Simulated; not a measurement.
# Sb2Te4Sn, PBEsol: a self-consistent calculation at fixed positions

Program: an electronic-structure code (development build), plane waves with its own PAW datasets. The cell matches entry 1541874 of the Crystallography Open Database, at 1.009 times its volume per atom.

## Input

Lengths are in Å, energies in eV and positions fractional. Keys for the starting density, mixing and convergence are left out.

```yaml
crystal:
  lattice:
    - [4.322278, 0.0, 0.0]
    - [-2.161139, 3.743203, 0.0]
    - [-2.161139, 1.247734, 13.939598]
  atoms:
    - { symbol: Sb, position: [0.432, 0.568, 0.296] }
    - { symbol: Sb, position: [0.568, 0.432, 0.704] }
    - { symbol: Te, position: [0.146, 0.854, 0.438] }
    - { symbol: Te, position: [0.854, 0.146, 0.562] }
    - { symbol: Sn, position: [0.0, 0.0, 0.0] }
    - { symbol: Te, position: [0.284, 0.716, 0.852] }
    - { symbol: Te, position: [0.716, 0.284, 0.148] }
kpoints:
  mp_grid: { grid: [5, 5, 2], shift: [0.0, 0.0, 0.0] }
magnetization:
  spin_polarized: false
scf:
  occupations: { method: fermi_dirac, width: 0.0777 }
  lower_state_search: "off"
hamiltonian:
  pseudopotentials: { kind: paw }
  xc: pbesol
basis:
  ecutwfc: 420
```

## Result

- Free energy: -46372.2458 eV per cell, -6624.6065 eV per atom (its zero depends on the PAW datasets)
- Energy extrapolated to zero smearing: -46372.2322 eV per cell
- Valence electrons: 108
- k-points at the start of the run: 18
- Spin: not polarised

Electrons near each atom are the smooth valence density's integral over a sphere (radii in Å: Sb 1.40, Te 1.40, Sn 1.40). The spheres may overlap, only waves up to 11 Å⁻¹ are summed, and the values aren't ionic charges.

| Atom | Electrons |
|---|---|
| Sb 1 | 12.85 |
| Sb 2 | 12.85 |
| Te 3 | 14.03 |
| Te 4 | 14.03 |
| Sn 5 | 12.01 |
| Te 6 | 14.01 |
| Te 7 | 14.01 |

Long-wave Fourier components of the smooth valence density, as its integral over the cell times exp(-iG·r), in electrons:

| h k l | d, Å | Re | Im |
|---|---|---|---|
| 0 0 1 | 13.940 | -4.87 | 0.00 |
| 0 0 2 | 6.970 | 2.19 | 0.00 |
| 0 0 3 | 4.646 | -4.74 | 0.00 |
| 1 0 0 | 3.728 | -0.52 | 0.00 |
| 1 -1 -1 | 3.728 | -0.52 | 0.00 |
| 0 1 0 | 3.728 | -0.52 | 0.00 |
| 1 0 -1 | 3.685 | -2.77 | 0.00 |
| 1 -1 0 | 3.685 | -2.78 | 0.00 |
| 0 1 1 | 3.685 | -2.77 | 0.00 |
| 1 0 1 | 3.524 | 2.04 | 0.00 |
| 1 -1 -2 | 3.524 | 2.04 | 0.00 |
| 0 1 -1 | 3.524 | 2.04 | 0.00 |
| 0 0 4 | 3.485 | -0.56 | 0.00 |
| 1 0 -2 | 3.417 | -1.50 | 0.00 |

This state isn't known to be the ground state.
